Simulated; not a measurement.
# Se4TiGa2, PBE with spin-orbit coupling: a self-consistent calculation at fixed positions

Program: an electronic-structure code (development build), plane waves with its own PAW datasets. The cell is a known structure type with other elements put in, at an estimated volume. It was generated, and needn't be a real material.

## Input

Lengths are in Å, energies in eV and positions fractional. Keys for the starting density, mixing and convergence are left out.

```yaml
crystal:
  lattice:
    - [0.0, 5.641622, 0.0]
    - [5.641622, 0.0, 0.0]
    - [2.820811, 2.820811, -5.347414]
  atoms:
    - { symbol: Se, position: [0.382, 0.361, 0.766] }
    - { symbol: Se, position: [0.639, 0.148, 0.234] }
    - { symbol: Se, position: [0.852, 0.873, 0.766] }
    - { symbol: Se, position: [0.127, 0.618, 0.234] }
    - { symbol: Ti, position: [0.25, 0.75, 0.5], spin: 1, spin_axis: [0.0, 1.0, 0.0] }
    - { symbol: Ga, position: [0.75, 0.25, 0.5] }
    - { symbol: Ga, position: [0.0, 0.0, 0.0] }
kpoints:
  mp_grid: { grid: [4, 4, 4], shift: [0.0, 0.0, 0.0] }
magnetization:
  noncollinear: true
  spin_orbit: true
scf:
  occupations: { method: methfessel_paxton, width: 0.0277 }
hamiltonian:
  pseudopotentials: { kind: paw_fr }
  xc: pbe
basis:
  ecutwfc: 420
```

## Result

- Free energy: -31946.7979 eV per cell, -4563.8283 eV per atom (its zero depends on the PAW datasets)
- Energy extrapolated to zero smearing: -31946.7978 eV per cell
- Valence electrons: 102
- k-points at the start of the run: 40
- Spin: spinor wavefunctions
- Total spin moment of the cell: about (0.0, 2.0, 0.0) μB

Electrons near each atom are the smooth valence density's integral over a sphere (radii in Å: Se 1.40, Ti 1.40, Ga 1.40). The spheres may overlap, only waves up to 11 Å⁻¹ are summed, and the values aren't ionic charges. The spin moments are the program's own, under a smooth weight round each atom that overlaps its neighbours', so an atom can show some of a neighbour's spin and they needn't add up to the total.

| Atom | Electrons | Spin moment (x, y, z), μB |
|---|---|---|
| Se 1 | 15.15 | 0.00, 0.02, 0.00 |
| Se 2 | 15.15 | 0.00, 0.02, 0.00 |
| Se 3 | 15.15 | 0.00, 0.02, 0.00 |
| Se 4 | 15.15 | 0.00, 0.02, 0.00 |
| Ti 5 | 10.90 | 0.00, 1.23, 0.00 |
| Ga 6 | 12.26 | 0.00, 0.05, 0.00 |
| Ga 7 | 12.22 | 0.00, 0.05, 0.00 |

Long-wave Fourier components of the smooth valence density, as its integral over the cell times exp(-iG·r), in electrons:

| h k l | d, Å | Re | Im |
|---|---|---|---|
| 0 0 1 | 5.347 | -4.31 | 0.00 |
| 0 1 0 | 4.990 | 9.87 | -3.78 |
| 0 1 1 | 4.990 | 9.87 | 3.78 |
| 1 0 0 | 4.990 | 9.87 | 3.78 |
| 1 0 1 | 4.990 | 9.87 | -3.78 |
| 1 1 1 | 3.989 | -8.87 | 0.00 |
| 1 -1 0 | 3.989 | -8.87 | 0.00 |
| 1 1 0 | 3.197 | 26.3 | 45.0 |
| 1 1 2 | 3.197 | 26.3 | -45.0 |
| 1 -1 1 | 3.197 | 26.3 | 45.0 |
| 1 -1 -1 | 3.197 | 26.3 | -45.0 |
| 0 1 2 | 3.014 | 9.65 | 0.66 |
| 0 1 -1 | 3.014 | 9.65 | -0.66 |
| 1 0 2 | 3.014 | 9.65 | -0.66 |

This state isn't known to be the ground state.
